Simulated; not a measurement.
# O4Cl2Cd2Bi2, PBE: a self-consistent calculation at fixed positions

Program: an electronic-structure code (development build), plane waves with its own PAW datasets. The cell is strained, with displaced atoms. It was generated, and needn't be a real material.

## Input

Lengths are in Å, energies in eV and positions fractional. Keys for the starting density, mixing and convergence are left out.

```yaml
crystal:
  lattice:
    - [7.651259, 0.061665, -0.102842]
    - [0.033643, 4.174217, -0.000876]
    - [-1.301658, -0.011098, 5.926572]
  atoms:
    - { symbol: O, position: [0.851408, 0.319411, 0.489401] }
    - { symbol: O, position: [0.110933, 0.785675, 0.489431] }
    - { symbol: O, position: [0.383565, 0.216951, 0.574722] }
    - { symbol: O, position: [0.592345, 0.753809, 0.4404] }
    - { symbol: Cl, position: [0.776608, 0.743506, 0.028639] }
    - { symbol: Cl, position: [0.2116, 0.24548, 0.011015] }
    - { symbol: Cd, position: [0.944175, 0.818664, 0.631033] }
    - { symbol: Cd, position: [0.061641, 0.180136, 0.309233] }
    - { symbol: Bi, position: [0.565914, 0.172911, 0.284319] }
    - { symbol: Bi, position: [0.401194, 0.744056, 0.694228] }
kpoints:
  mp_grid: { grid: [3, 4, 3], shift: [0.0, 0.5, 0.0] }
magnetization:
  spin_polarized: false
scf:
  occupations: { method: gaussian, width: 0.0766 }
  lower_state_search: "off"
hamiltonian:
  pseudopotentials: { kind: paw }
  xc: pbe
basis:
  ecutwfc: 420
```

## Result

- Free energy: -45727.9478 eV per cell, -4572.7948 eV per atom (its zero depends on the PAW datasets)
- Energy extrapolated to zero smearing: -45727.9478 eV per cell
- Valence electrons: 108
- k-points at the start of the run: 18
- Spin: not polarised

Electrons near each atom are the smooth valence density's integral over a sphere (radii in Å: O 0.95, Cl 1.28, Cd 1.40, Bi 1.40). The spheres may overlap, only waves up to 11 Å⁻¹ are summed, and the values aren't ionic charges.

| Atom | Electrons |
|---|---|
| O 1 | 5.57 |
| O 2 | 5.94 |
| O 3 | 5.65 |
| O 4 | 5.67 |
| Cl 5 | 6.18 |
| Cl 6 | 6.27 |
| Cd 7 | 19.45 |
| Cd 8 | 18.95 |
| Bi 9 | 12.79 |
| Bi 10 | 12.73 |

Long-wave Fourier components of the smooth valence density, as its integral over the cell times exp(-iG·r), in electrons:

| h k l | d, Å | Re | Im |
|---|---|---|---|
| 1 0 0 | 7.450 | 13.1 | -2.55 |
| 0 0 1 | 5.909 | -35.2 | -5.69 |
| 1 0 -1 | 5.247 | -12.5 | 1.68 |
| 1 0 1 | 4.189 | -5.06 | -3.05 |
| 0 1 0 | 4.174 | 17.8 | 1.59 |
| 2 0 0 | 3.725 | 25.5 | 0.81 |
| 1 1 0 | 3.666 | -2.10 | -1.30 |
| 1 -1 0 | 3.617 | 15.7 | -2.06 |
| 2 0 -1 | 3.535 | 11.7 | -0.60 |
| 0 1 -1 | 3.409 | 26.2 | -1.09 |
| 0 1 1 | 3.409 | -40.6 | -11.2 |
| 1 1 -1 | 3.284 | 1.22 | -7.55 |
| 1 -1 -1 | 3.249 | -4.99 | 5.92 |
| 1 0 -2 | 2.989 | 3.70 | 6.99 |

This state isn't known to be the ground state.
